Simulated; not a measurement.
# Cs2Au2, r2SCAN: a self-consistent calculation at fixed positions

Program: an electronic-structure code (development build), plane waves with its own PAW datasets. The cell is strained, with displaced atoms. It was generated, and needn't be a real material.

## Input

Lengths are in Å, energies in eV and positions fractional. Keys for the starting density, mixing and convergence are left out.

```yaml
crystal:
  lattice:
    - [8.425476, -0.167203, 0.049239]
    - [-0.083601, 4.230136, -0.047022]
    - [0.024619, -0.047022, 4.214625]
  atoms:
    - { symbol: Cs, position: [0.235923, 0.477473, 0.544038] }
    - { symbol: Cs, position: [0.764187, 0.502435, 0.546581] }
    - { symbol: Au, position: [0.97662, 0.971951, 0.017589] }
    - { symbol: Au, position: [0.505154, 0.966721, 0.947193] }
kpoints:
  mp_grid: { grid: [2, 4, 4], shift: [0.0, 0.5, 0.0] }
magnetization:
  spin_polarized: false
scf:
  occupations: { method: fermi_dirac }
  lower_state_search: "off"
hamiltonian:
  pseudopotentials: { kind: paw }
  xc: r2scan
basis:
  ecutwfc: 500
```

## Result

- Free energy: -37700.0979 eV per cell, -9425.0245 eV per atom (its zero depends on the PAW datasets)
- Energy extrapolated to zero smearing: -37700.0979 eV per cell
- Valence electrons: 56
- k-points at the start of the run: 16
- Spin: not polarised

Electrons near each atom are the smooth valence density's integral over a sphere (radii in Å: Cs 1.40, Au 1.40). The spheres may overlap, only waves up to 11 Å⁻¹ are summed, and the values aren't ionic charges.

| Atom | Electrons |
|---|---|
| Cs 1 | 6.69 |
| Cs 2 | 6.70 |
| Au 3 | 17.84 |
| Au 4 | 17.81 |

Long-wave Fourier components of the smooth valence density, as its integral over the cell times exp(-iG·r), in electrons:

| h k l | d, Å | Re | Im |
|---|---|---|---|
| 1 0 0 | 8.420 | 1.14 | 3.21 |
| 0 1 0 | 4.227 | 19.4 | 5.08 |
| 0 0 1 | 4.214 | 19.4 | 5.98 |
| 2 0 0 | 4.210 | 19.4 | 3.35 |
| 1 -1 0 | 3.839 | 0.30 | 2.96 |
| 1 0 1 | 3.785 | -0.19 | -3.42 |
| 1 0 -1 | 3.752 | -0.22 | 8.32 |
| 1 1 0 | 3.719 | -1.92 | 1.85 |
| 2 -1 0 | 3.043 | 29.5 | -2.23 |
| 0 1 -1 | 3.017 | 28.8 | 3.94 |
| 2 0 1 | 2.995 | 28.5 | 3.64 |
| 2 0 -1 | 2.962 | 27.0 | 1.67 |
| 0 1 1 | 2.952 | 27.2 | 5.52 |
| 2 1 0 | 2.926 | 27.1 | 7.24 |

This state isn't known to be the ground state.
